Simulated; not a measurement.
# GaI, HSE06: a self-consistent calculation at fixed positions

Program: an electronic-structure code (development build), plane waves with its own PAW datasets. The system is an isolated atom, molecule or cluster in a periodic box.

## Input

Lengths are in Å, energies in eV and positions fractional. Keys for the starting density, mixing and convergence are left out.

```yaml
crystal:
  lattice:
    - [10.984601, 0.0, 0.0]
    - [0.0, 10.984601, 0.0]
    - [0.0, 0.0, 10.984601]
  atoms:
    - { symbol: Ga, position: [0.5, 0.5, 0.37624928], spin: 1.0 }
    - { symbol: I, position: [0.5, 0.5, 0.62375072], spin: 1.0 }
kpoints:
  mp_grid: { grid: [1, 1, 1], shift: [0, 0, 0] }
magnetization:
  spin_polarized: true
scf:
  occupations: { method: fermi_dirac }
hamiltonian:
  pseudopotentials: { kind: paw }
  xc: hse06
basis:
  ecutwfc: 420
```

## Result

- Free energy: -11300.9058 eV per cell, -5650.4529 eV per atom (its zero depends on the PAW datasets)
- Valence electrons: 30
- k-points at the start of the run: 1
- Spin: collinear, with every site's spin moment under 0.01 μB

Electrons near each atom are the smooth valence density's integral over a sphere (radii in Å: Ga 1.40, I 1.40). The spheres may overlap, only waves up to 11 Å⁻¹ are summed, and the values aren't ionic charges.

| Atom | Electrons |
|---|---|
| Ga 1 | 11.51 |
| I 2 | 15.09 |

Long-wave Fourier components of the smooth valence density, as its integral over the cell times exp(-iG·r), in electrons:

| h k l | d, Å | Re | Im |
|---|---|---|---|
| 0 0 1 | 10.985 | -20.5 | 2.97 |
| 0 1 0 | 10.985 | -28.8 | 0.00 |
| 1 0 0 | 10.985 | -28.8 | 0.00 |
| 0 1 1 | 7.767 | 19.7 | -2.67 |
| 0 1 -1 | 7.767 | 19.7 | 2.67 |
| 1 0 1 | 7.767 | 19.7 | -2.67 |
| 1 0 -1 | 7.767 | 19.7 | 2.67 |
| 1 1 0 | 7.767 | 27.6 | 0.00 |
| 1 -1 0 | 7.767 | 27.6 | 0.00 |
| 1 1 1 | 6.342 | -18.9 | 2.40 |
| 1 1 -1 | 6.342 | -18.9 | -2.40 |
| 1 -1 1 | 6.342 | -18.9 | 2.40 |
| 1 -1 -1 | 6.342 | -18.9 | -2.40 |
| 0 0 2 | 5.492 | 0.42 | -3.38 |

This state isn't known to be the ground state.
